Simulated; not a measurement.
# S, PBE: a self-consistent calculation at fixed positions

Program: an electronic-structure code (development build), plane waves with its own PAW datasets. The system is an isolated atom, molecule or cluster in a periodic box.

## Input

Lengths are in Å, energies in eV and positions fractional. Keys for the starting density, mixing and convergence are left out.

```yaml
crystal:
  lattice:
    - [7.705735, 0.0, 0.0]
    - [0.0, 7.524233, 0.0]
    - [0.0, 0.0, 5.698927]
  atoms:
    - { symbol: S, position: [0.116938, 0.125147, 0.279705] }
kpoints:
  mp_grid: { grid: [1, 1, 1], shift: [0.0, 0.0, 0.0] }
magnetization:
  spin_polarized: false
scf:
  occupations: { method: fermi_dirac }
  lower_state_search: "off"
hamiltonian:
  pseudopotentials: { kind: paw }
  xc: pbe
basis:
  ecutwfc: 420
```

## Result

- Free energy: -898.2979 eV per cell, -898.2979 eV per atom (its zero depends on the PAW datasets)
- Energy extrapolated to zero smearing: -898.1071 eV per cell
- Valence electrons: 6
- k-points at the start of the run: 1
- Spin: not polarised

Electrons near each atom are the smooth valence density's integral over a sphere (radii in Å: S 1.32). The spheres may overlap, only waves up to 11 Å⁻¹ are summed, and the values aren't ionic charges.

| Atom | Electrons |
|---|---|
| S 1 | 4.70 |

Long-wave Fourier components of the smooth valence density, as its integral over the cell times exp(-iG·r), in electrons:

| h k l | d, Å | Re | Im |
|---|---|---|---|
| 1 0 0 | 7.706 | 3.87 | -3.49 |
| 0 1 0 | 7.524 | 3.66 | -3.67 |
| 0 0 1 | 5.699 | -0.87 | -4.60 |
| 1 1 0 | 5.383 | 0.22 | -4.51 |
| 1 -1 0 | 5.383 | 4.51 | 0.23 |
| 1 0 1 | 4.582 | -3.26 | -2.47 |
| 1 0 -1 | 4.582 | 2.13 | 3.49 |
| 0 1 1 | 4.543 | -3.36 | -2.29 |
| 0 1 -1 | 4.543 | 2.29 | 3.35 |
| 1 1 1 | 3.913 | -3.52 | 0.48 |
| 1 1 -1 | 3.913 | 3.46 | 0.83 |
| 1 -1 1 | 3.913 | -0.48 | -3.52 |
| 1 -1 -1 | 3.913 | -0.84 | 3.46 |
| 2 0 0 | 3.853 | 0.35 | -3.46 |

This state isn't known to be the ground state.
